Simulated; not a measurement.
# B6Si, r2SCAN: a self-consistent calculation at fixed positions

Program: an electronic-structure code (development build), plane waves with its own PAW datasets. The cell is strained, with displaced atoms. It was generated, and needn't be a real material.

## Input

Lengths are in Å, energies in eV and positions fractional. Keys for the starting density, mixing and convergence are left out.

```yaml
crystal:
  lattice:
    - [4.21293, -0.04267, 0.087861]
    - [-0.04267, 4.318144, 0.056643]
    - [0.087861, 0.056643, 4.238372]
  atoms:
    - { symbol: B, position: [0.201255, 0.476758, 0.489197] }
    - { symbol: B, position: [0.50307, 0.202288, 0.52607] }
    - { symbol: B, position: [0.800027, 0.518135, 0.517094] }
    - { symbol: B, position: [0.497685, 0.791128, 0.495528] }
    - { symbol: B, position: [0.494393, 0.499133, 0.212337] }
    - { symbol: B, position: [0.494945, 0.46732, 0.778832] }
    - { symbol: Si, position: [0.989385, 0.967119, 0.992167] }
kpoints:
  mp_grid: { grid: [4, 4, 4], shift: [0.0, 0.0, 0.0] }
magnetization:
  spin_polarized: false
scf:
  occupations: { method: methfessel_paxton, width: 0.1136 }
  lower_state_search: "off"
hamiltonian:
  pseudopotentials: { kind: paw }
  xc: r2scan
basis:
  ecutwfc: 500
```

## Result

- Free energy: -1573.8375 eV per cell, -224.8339 eV per atom (its zero depends on the PAW datasets)
- Energy extrapolated to zero smearing: -1573.8375 eV per cell
- Valence electrons: 22
- k-points at the start of the run: 36
- Spin: not polarised

Electrons near each atom are the smooth valence density's integral over a sphere (radii in Å: B 1.15, Si 1.40). The spheres may overlap, only waves up to 11 Å⁻¹ are summed, and the values aren't ionic charges.

| Atom | Electrons |
|---|---|
| B 1 | 3.47 |
| B 2 | 3.45 |
| B 3 | 3.42 |
| B 4 | 3.29 |
| B 5 | 3.31 |
| B 6 | 3.55 |
| Si 7 | 2.38 |

Long-wave Fourier components of the smooth valence density, as its integral over the cell times exp(-iG·r), in electrons:

| h k l | d, Å | Re | Im |
|---|---|---|---|
| 0 1 0 | 4.316 | -5.31 | -0.11 |
| 0 0 1 | 4.234 | -5.48 | 0.48 |
| 1 0 0 | 4.210 | -5.14 | -0.02 |
| 0 1 1 | 3.065 | 2.86 | 0.19 |
| 1 0 1 | 3.050 | 2.01 | -0.15 |
| 1 -1 0 | 3.046 | 2.38 | -0.32 |
| 1 1 0 | 2.983 | 1.66 | 0.63 |
| 0 1 -1 | 2.983 | 1.77 | 0.09 |
| 1 0 -1 | 2.925 | 2.29 | 0.22 |
| 1 1 1 | 2.496 | 2.00 | 0.13 |
| 1 -1 1 | 2.486 | 2.37 | -0.11 |
| 1 -1 -1 | 2.459 | 1.11 | -0.08 |
| 1 1 -1 | 2.385 | 2.11 | 0.13 |
| 0 2 0 | 2.158 | 1.66 | 0.36 |

This state isn't known to be the ground state.
